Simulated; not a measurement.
# Ga4Se3, r2SCAN: a self-consistent calculation at fixed positions

Program: an electronic-structure code (development build), plane waves with its own PAW datasets. The cell is a crystal's, with a point defect. It was generated, and needn't be a real material.

## Input

Lengths are in Å, energies in eV and positions fractional. Keys for the starting density, mixing and convergence are left out.

```yaml
crystal:
  lattice:
    - [3.638076, -0.005023, 0.012263]
    - [-1.823388, 3.174833, -0.00706]
    - [0.052168, -0.004563, 15.528791]
  atoms:
    - { symbol: Ga, position: [0.318943, 0.682944, 0.173881] }
    - { symbol: Ga, position: [0.728973, 0.367152, 0.681319] }
    - { symbol: Ga, position: [0.342388, 0.640885, 0.332619] }
    - { symbol: Ga, position: [0.648071, 0.319796, 0.82039] }
    - { symbol: Se, position: [0.333941, 0.665009, 0.604193] }
    - { symbol: Se, position: [0.676843, 0.405175, 0.100145] }
    - { symbol: Se, position: [0.590407, 0.299257, 0.401056] }
kpoints:
  mp_grid: { grid: [6, 6, 2], shift: [0.0, 0.0, 0.5] }
magnetization:
  spin_polarized: false
scf:
  occupations: { method: fermi_dirac }
  lower_state_search: "off"
hamiltonian:
  pseudopotentials: { kind: paw }
  xc: r2scan
total_charge: 1
basis:
  ecutwfc: 500
```

## Result

- Free energy: -31602.6444 eV per cell, -4514.6635 eV per atom (its zero depends on the PAW datasets)
- Energy extrapolated to zero smearing: -31602.5928 eV per cell
- Valence electrons: 99
- k-points at the start of the run: 36
- Spin: not polarised

Electrons near each atom are the smooth valence density's integral over a sphere (radii in Å: Ga 1.40, Se 1.40). The spheres may overlap, only waves up to 11 Å⁻¹ are summed, and the values aren't ionic charges.

| Atom | Electrons |
|---|---|
| Ga 1 | 12.18 |
| Ga 2 | 12.34 |
| Ga 3 | 12.31 |
| Ga 4 | 11.68 |
| Se 5 | 15.09 |
| Se 6 | 15.08 |
| Se 7 | 15.20 |

Long-wave Fourier components of the smooth valence density, as its integral over the cell times exp(-iG·r), in electrons:

| h k l | d, Å | Re | Im |
|---|---|---|---|
| 0 0 1 | 15.528 | -12.9 | -8.15 |
| 0 0 2 | 7.764 | -15.3 | -13.9 |
| 0 0 3 | 5.176 | 5.12 | -17.6 |
| 0 0 4 | 3.882 | -42.6 | -5.02 |
| 0 1 0 | 3.172 | -38.5 | -6.94 |
| 1 -1 0 | 3.160 | -29.3 | -11.6 |
| 1 0 0 | 3.152 | -36.0 | 6.77 |
| 0 1 -1 | 3.108 | -9.80 | -7.60 |
| 0 1 1 | 3.108 | 13.6 | -1.06 |
| 0 0 5 | 3.106 | 12.2 | 2.36 |
| 1 -1 1 | 3.100 | 13.4 | -11.7 |
| 1 0 1 | 3.093 | -6.90 | 16.8 |
| 1 -1 -1 | 3.093 | -4.17 | -7.18 |
| 1 0 -1 | 3.086 | 20.8 | 3.33 |

This state isn't known to be the ground state.
